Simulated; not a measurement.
# Co18Cr9Ga9, a composed functional: a self-consistent calculation at fixed positions

Program: an electronic-structure code (development build), plane waves with its own PAW datasets. The cell is a slab in vacuum. It was generated, and needn't be a real material.

## Input

Lengths are in Å, energies in eV and positions fractional. Keys for the starting density, mixing and convergence are left out.

```yaml
crystal:
  lattice:
    - [4.03817, 0.0, 0.0]
    - [2.003462, 3.480348, 0.0]
    - [0.0, 0.0, 40.707892]
  atoms:
    - { symbol: Co, position: [0.301183, 0.270682, 0.013378] }
    - { symbol: Co, position: [0.614428, 0.650013, 0.092134] }
    - { symbol: Co, position: [0.92818, 0.916449, 0.169568] }
    - { symbol: Co, position: [0.291867, 0.303607, 0.254734] }
    - { symbol: Co, position: [0.583601, 0.628399, 0.333796] }
    - { symbol: Co, position: [0.996368, 0.937473, 0.417201] }
    - { symbol: Co, position: [0.297516, 0.29337, 0.495752] }
    - { symbol: Co, position: [0.580935, 0.681929, 0.576089] }
    - { symbol: Co, position: [0.938231, 0.006642, 0.656816] }
    - { symbol: Co, position: [0.964178, 0.98453, 0.049871] }
    - { symbol: Co, position: [0.270639, 0.337135, 0.132733] }
    - { symbol: Co, position: [0.613317, 0.612595, 0.212719] }
    - { symbol: Co, position: [0.923052, 0.010329, 0.292651] }
    - { symbol: Co, position: [0.269671, 0.33752, 0.375622] }
    - { symbol: Co, position: [0.621769, 0.660744, 0.454368] }
    - { symbol: Co, position: [0.930692, 0.96093, 0.538076] }
    - { symbol: Co, position: [0.246788, 0.311302, 0.616918] }
    - { symbol: Co, position: [0.603925, 0.670463, 0.700366] }
    - { symbol: Cr, position: [0.296006, 0.293957, 0.070596] }
    - { symbol: Cr, position: [0.645476, 0.634458, 0.150117] }
    - { symbol: Cr, position: [0.975954, 0.960653, 0.233373] }
    - { symbol: Cr, position: [0.24583, 0.356045, 0.316463] }
    - { symbol: Cr, position: [0.640298, 0.618232, 0.393273] }
    - { symbol: Cr, position: [0.945011, 0.991585, 0.475902] }
    - { symbol: Cr, position: [0.261513, 0.296537, 0.55666] }
    - { symbol: Cr, position: [0.608787, 0.631949, 0.63402] }
    - { symbol: Cr, position: [0.895449, 0.017847, 0.719175] }
    - { symbol: Ga, position: [0.596551, 0.630557, 0.028891] }
    - { symbol: Ga, position: [0.929965, 0.009844, 0.111408] }
    - { symbol: Ga, position: [0.298927, 0.274931, 0.193989] }
    - { symbol: Ga, position: [0.615179, 0.658748, 0.276364] }
    - { symbol: Ga, position: [0.957446, 0.97181, 0.352514] }
    - { symbol: Ga, position: [0.290749, 0.301255, 0.434529] }
    - { symbol: Ga, position: [0.599987, 0.631095, 0.51747] }
    - { symbol: Ga, position: [0.967057, 0.963951, 0.596595] }
    - { symbol: Ga, position: [0.277261, 0.34905, 0.68072] }
kpoints:
  mp_grid: { grid: [5, 5, 1], shift: [0.5, 0.5, 0.0] }
magnetization:
  spin_polarized: false
scf:
  occupations: { method: fermi_dirac }
  lower_state_search: "off"
hamiltonian:
  pseudopotentials: { kind: paw }
  xc: { exchange: r2scan, correlation: pbesol }
basis:
  ecutwfc: 500
```

## Result

- Free energy: -157064.8828 eV per cell, -4362.9134 eV per atom (its zero depends on the PAW datasets)
- Energy extrapolated to zero smearing: -157063.8223 eV per cell
- Valence electrons: 549
- k-points at the start of the run: 13
- Spin: not polarised

Electrons near each atom are the smooth valence density's integral over a sphere (radii in Å: Co 1.39, Cr 1.40, Ga 1.40). The spheres may overlap, only waves up to 11 Å⁻¹ are summed, and the values aren't ionic charges.

| Atom | Electrons |
|---|---|
| Co 1 | 16.58 |
| Co 2 | 17.05 |
| Co 3 | 17.18 |
| Co 4 | 17.00 |
| Co 5 | 17.22 |
| Co 6 | 17.08 |
| Co 7 | 16.99 |
| Co 8 | 17.20 |
| Co 9 | 16.93 |
| Co 10 | 16.90 |
| Co 11 | 17.12 |
| Co 12 | 16.99 |
| Co 13 | 17.10 |
| Co 14 | 17.13 |
| Co 15 | 17.03 |
| Co 16 | 17.08 |
| Co 17 | 17.10 |
| Co 18 | 16.85 |
| Cr 19 | 13.63 |
| Cr 20 | 13.86 |
| Cr 21 | 13.58 |
| Cr 22 | 13.77 |
| Cr 23 | 13.62 |
| Cr 24 | 13.60 |
| Cr 25 | 13.72 |
| Cr 26 | 13.66 |
| Cr 27 | 13.13 |
| Ga 28 | 12.46 |
| Ga 29 | 12.66 |
| Ga 30 | 12.57 |
| Ga 31 | 12.64 |
| Ga 32 | 12.63 |
| Ga 33 | 12.66 |
| Ga 34 | 12.58 |
| Ga 35 | 12.71 |
| Ga 36 | 12.42 |

Long-wave Fourier components of the smooth valence density, as its integral over the cell times exp(-iG·r), in electrons:

| h k l | d, Å | Re | Im |
|---|---|---|---|
| 0 0 1 | 40.708 | -118 | -136 |
| 0 0 2 | 20.354 | 17.8 | -116 |
| 0 0 3 | 13.569 | 36.7 | -24.5 |
| 0 0 4 | 10.177 | -15.4 | -9.65 |
| 0 0 5 | 8.142 | -17.3 | -33.7 |
| 0 0 6 | 6.785 | 10.6 | -30.2 |
| 0 0 7 | 5.815 | 18.8 | -8.32 |
| 0 0 8 | 5.088 | -11.9 | -7.76 |
| 0 0 9 | 4.523 | -4.00 | -28.4 |
| 0 0 10 | 4.071 | 7.22 | -23.2 |
| 0 0 11 | 3.701 | 0.86 | 2.68 |
| 1 0 0 | 3.500 | -2.60 | -2.48 |
| 1 0 1 | 3.487 | -14.3 | 0.52 |
| 1 0 -1 | 3.487 | 1.28 | -3.96 |

This state isn't known to be the ground state.
